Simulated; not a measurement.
# N2Zn2Li2Mg2C3, PBEsol: a self-consistent calculation at fixed positions

Program: an electronic-structure code (development build), plane waves with its own PAW datasets. The cell is a stack of two films. It was generated, and needn't be a real material.

## Input

Lengths are in Å, energies in eV and positions fractional. Keys for the starting density, mixing and convergence are left out.

```yaml
crystal:
  lattice:
    - [3.329819, -0.006358, 0.00251]
    - [-1.264184, -3.855679, 0.00935]
    - [0.006615, -0.023465, 8.797498]
  atoms:
    - { symbol: "N", position: [0.859265, 0.872928, 0.120943] }
    - { symbol: "N", position: [0.183596, 0.504602, 0.364204] }
    - { symbol: Zn, position: [0.521724, 0.198151, 0.060146] }
    - { symbol: Zn, position: [0.856629, 0.837851, 0.299771] }
    - { symbol: Li, position: [0.180736, 0.493126, 0.188124] }
    - { symbol: Li, position: [0.490405, 0.173677, 0.428181] }
    - { symbol: Mg, position: [0.473748, 0.551269, 0.702209] }
    - { symbol: Mg, position: [0.831112, 0.130232, 0.856808] }
    - { symbol: C, position: [0.917811, 0.581319, 0.907832] }
    - { symbol: C, position: [0.383861, 0.121039, 0.646236] }
    - { symbol: C, position: [0.15543, 0.904947, 0.563901] }
kpoints:
  mp_grid: { grid: [6, 5, 2], shift: [0.5, 0.0, 0.0] }
magnetization:
  spin_polarized: false
scf:
  occupations: { method: gaussian, width: 0.0104 }
  lower_state_search: "off"
hamiltonian:
  pseudopotentials: { kind: paw }
  xc: pbesol
basis:
  ecutwfc: 420
```

## Result

- Free energy: -12275.5884 eV per cell, -1115.9626 eV per atom (its zero depends on the PAW datasets)
- Energy extrapolated to zero smearing: -12275.5882 eV per cell
- Valence electrons: 72
- k-points at the start of the run: 30
- Spin: not polarised

Electrons near each atom are the smooth valence density's integral over a sphere (radii in Å: N 1.02, Zn 1.40, Li 1.40, Mg 1.40, C 1.06). The spheres may overlap, only waves up to 11 Å⁻¹ are summed, and the values aren't ionic charges.

| Atom | Electrons |
|---|---|
| N 1 | 4.99 |
| N 2 | 4.72 |
| Zn 3 | 11.64 |
| Zn 4 | 12.58 |
| Li 5 | 4.68 |
| Li 6 | 3.95 |
| Mg 7 | 9.73 |
| Mg 8 | 9.88 |
| C 9 | 3.58 |
| C 10 | 4.61 |
| C 11 | 4.35 |

Long-wave Fourier components of the smooth valence density, as its integral over the cell times exp(-iG·r), in electrons:

| h k l | d, Å | Re | Im |
|---|---|---|---|
| 0 0 1 | 8.797 | 6.42 | -2.80 |
| 0 0 2 | 4.399 | -7.36 | 0.32 |
| 0 1 0 | 3.858 | 5.28 | -2.23 |
| 0 1 1 | 3.540 | 11.7 | -14.9 |
| 0 1 -1 | 3.526 | -3.46 | -5.40 |
| 1 0 0 | 3.166 | -2.55 | 8.16 |
| 1 0 1 | 2.982 | 1.14 | 2.24 |
| 1 0 -1 | 2.976 | -2.96 | 18.5 |
| 1 -1 0 | 2.933 | 7.66 | -1.72 |
| 0 0 3 | 2.933 | 8.81 | -4.00 |
| 0 1 2 | 2.908 | 3.95 | -10.8 |
| 0 1 -2 | 2.893 | 6.70 | -11.7 |
| 1 -1 -1 | 2.784 | -1.42 | 2.07 |
| 1 -1 1 | 2.782 | -11.0 | -3.99 |

This state isn't known to be the ground state.
